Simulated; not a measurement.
# Co2Sb2, r2SCAN: a self-consistent calculation at fixed positions

Program: an electronic-structure code (development build), plane waves with its own PAW datasets. The cell is a known structure type with other elements put in, at an estimated volume. It was generated, and needn't be a real material.

## Input

Lengths are in Å, energies in eV and positions fractional. Keys for the starting density, mixing and convergence are left out.

```yaml
crystal:
  lattice:
    - [5.39989045, 2.69994522, 2.69994522]
    - [2.69994522, 5.39989045, 2.69994522]
    - [2.69994522, 2.69994522, 5.39989045]
  atoms:
    - { symbol: Co, position: [0.0, 0.0, 0.0], spin: 4.0 }
    - { symbol: Co, position: [0.5, 0.5, 0.5], spin: 4.0 }
    - { symbol: Sb, position: [0.25, 0.25, 0.25] }
    - { symbol: Sb, position: [0.75, 0.75, 0.75] }
kpoints:
  mp_grid: { grid: [6, 6, 6], shift: [0.0, 0.0, 0.0] }
magnetization:
  spin_polarized: true
scf:
  occupations: { method: fermi_dirac, width: 0.0622 }
hamiltonian:
  pseudopotentials: { kind: paw }
  xc: r2scan
basis:
  ecutwfc: 500
```

## Result

- Free energy: -23259.6900 eV per cell, -5814.9225 eV per atom (its zero depends on the PAW datasets)
- Energy extrapolated to zero smearing: -23259.6706 eV per cell
- Valence electrons: 64
- k-points at the start of the run: 112 (the crystal's symmetry wasn't imposed)
- Spin: collinear
- Total spin moment of the cell: about 3.1 μB

Electrons near each atom are the smooth valence density's integral over a sphere (radii in Å: Co 1.39, Sb 1.40). The spheres may overlap, only waves up to 11 Å⁻¹ are summed, and the values aren't ionic charges. The spin moments are the program's own, from other spheres that don't overlap.

| Atom | Electrons | Spin moment, μB |
|---|---|---|
| Co 1 | 16.46 | 1.66 |
| Co 2 | 16.46 | 1.66 |
| Sb 3 | 13.23 | -0.07 |
| Sb 4 | 13.23 | -0.07 |

Long-wave Fourier components of the smooth valence density, as the integral over the cell of the density times exp(-iG·r), in electrons:

| h k l | d, Å | Re | Im |
|---|---|---|---|
| 0 1 1 | 3.118 | 7.34 | 0.00 |
| 1 0 1 | 3.118 | 7.34 | 0.00 |
| 1 1 0 | 3.118 | 7.34 | 0.00 |
| 2 2 2 | 3.118 | 7.34 | 0.00 |
| 1 1 2 | 2.700 | 39.9 | 0.00 |
| 1 2 1 | 2.700 | 39.6 | 0.00 |
| 2 1 1 | 2.700 | 39.9 | 0.00 |
| 0 1 -1 | 1.909 | 29.4 | 0.00 |
| 1 0 -1 | 1.909 | 29.5 | 0.00 |
| 1 -1 0 | 1.909 | 29.4 | 0.00 |
| 3 2 3 | 1.909 | 29.5 | 0.00 |
| 3 3 2 | 1.909 | 29.4 | 0.00 |
| 2 3 3 | 1.909 | 29.4 | 0.00 |
| 0 0 2 | 1.628 | 6.90 | 0.00 |

This state isn't known to be the ground state.
